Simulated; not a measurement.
# CuCd2P2O8, a composed functional: a self-consistent calculation at fixed positions

Program: an electronic-structure code (development build), plane waves with its own PAW datasets. The cell is a slab in vacuum. It was generated, and needn't be a real material.

## Input

Lengths are in Å, energies in eV and positions fractional. Keys for the starting density, mixing and convergence are left out.

```yaml
crystal:
  lattice:
    - [5.081011, 0.0, 0.0]
    - [0.366783, -6.669798, 0.0]
    - [0.0, 0.0, 17.173209]
  atoms:
    - { symbol: Cu, position: [0.039776, 0.024878, 0.019792] }
    - { symbol: Cd, position: [0.415061, 0.421026, 0.115441] }
    - { symbol: Cd, position: [0.040073, 0.844273, 0.244218] }
    - { symbol: P, position: [0.536797, 0.857981, 0.117947] }
    - { symbol: P, position: [0.971459, 0.326984, 0.226979] }
    - { symbol: O, position: [0.010016, 0.436965, 0.140418] }
    - { symbol: O, position: [0.492782, 0.827361, 0.211078] }
    - { symbol: O, position: [0.615323, 0.2838, 0.229282] }
    - { symbol: O, position: [0.883716, 0.924758, 0.116675] }
    - { symbol: O, position: [0.350104, 0.041187, 0.091244] }
    - { symbol: O, position: [0.067943, 0.15744, 0.256923] }
    - { symbol: O, position: [0.447411, 0.71007, 0.064321] }
    - { symbol: O, position: [0.996879, 0.533157, 0.283514] }
kpoints:
  mp_grid: { grid: [4, 3, 1], shift: [0.0, 0.0, 0.0] }
magnetization:
  spin_polarized: false
scf:
  occupations: { method: cold, width: 0.0161 }
  lower_state_search: "off"
hamiltonian:
  pseudopotentials: { kind: paw }
  xc:
    exchange: { pbe: { weight: 1.0, kappa: 0.913, mu: 0.13 } }
    correlation: { pbe: { weight: 1.0, beta: 0.0598 } }
basis:
  ecutwfc: 420
```

## Result

- Free energy: -28914.3163 eV per cell, -2224.1782 eV per atom (its zero depends on the PAW datasets)
- Energy extrapolated to zero smearing: -28914.3160 eV per cell
- Valence electrons: 117
- k-points at the start of the run: 7
- Spin: not polarised

Electrons near each atom are the smooth valence density's integral over a sphere (radii in Å: Cu 1.40, Cd 1.40, P 1.39, O 0.95). The spheres may overlap, only waves up to 11 Å⁻¹ are summed, and the values aren't ionic charges.

| Atom | Electrons |
|---|---|
| Cu 1 | 18.25 |
| Cd 2 | 18.67 |
| Cd 3 | 18.56 |
| P 4 | 8.63 |
| P 5 | 8.73 |
| O 6 | 5.70 |
| O 7 | 5.69 |
| O 8 | 5.47 |
| O 9 | 5.58 |
| O 10 | 5.80 |
| O 11 | 6.12 |
| O 12 | 5.95 |
| O 13 | 5.62 |

Long-wave Fourier components of the smooth valence density, as the integral over the cell of the density times exp(-iG·r), in electrons:

| h k l | d, Å | Re | Im |
|---|---|---|---|
| 0 0 1 | 17.173 | 57.6 | -80.8 |
| 0 0 2 | 8.587 | -18.6 | -52.5 |
| 0 1 0 | 6.670 | 15.0 | 3.59 |
| 0 1 1 | 6.217 | 17.2 | -4.20 |
| 0 1 -1 | 6.217 | 7.98 | 0.41 |
| 0 0 3 | 5.724 | -8.29 | -1.71 |
| 0 1 2 | 5.267 | 8.06 | -4.67 |
| 0 1 -2 | 5.267 | 12.3 | -7.97 |
| 1 0 0 | 5.073 | 20.1 | -17.4 |
| 1 0 1 | 4.865 | -8.97 | -26.1 |
| 1 0 -1 | 4.865 | 9.09 | 1.20 |
| 1 0 2 | 4.368 | -20.7 | 8.96 |
| 1 0 -2 | 4.368 | -1.32 | -18.9 |
| 0 1 3 | 4.344 | 10.5 | 7.91 |

This state isn't known to be the ground state.
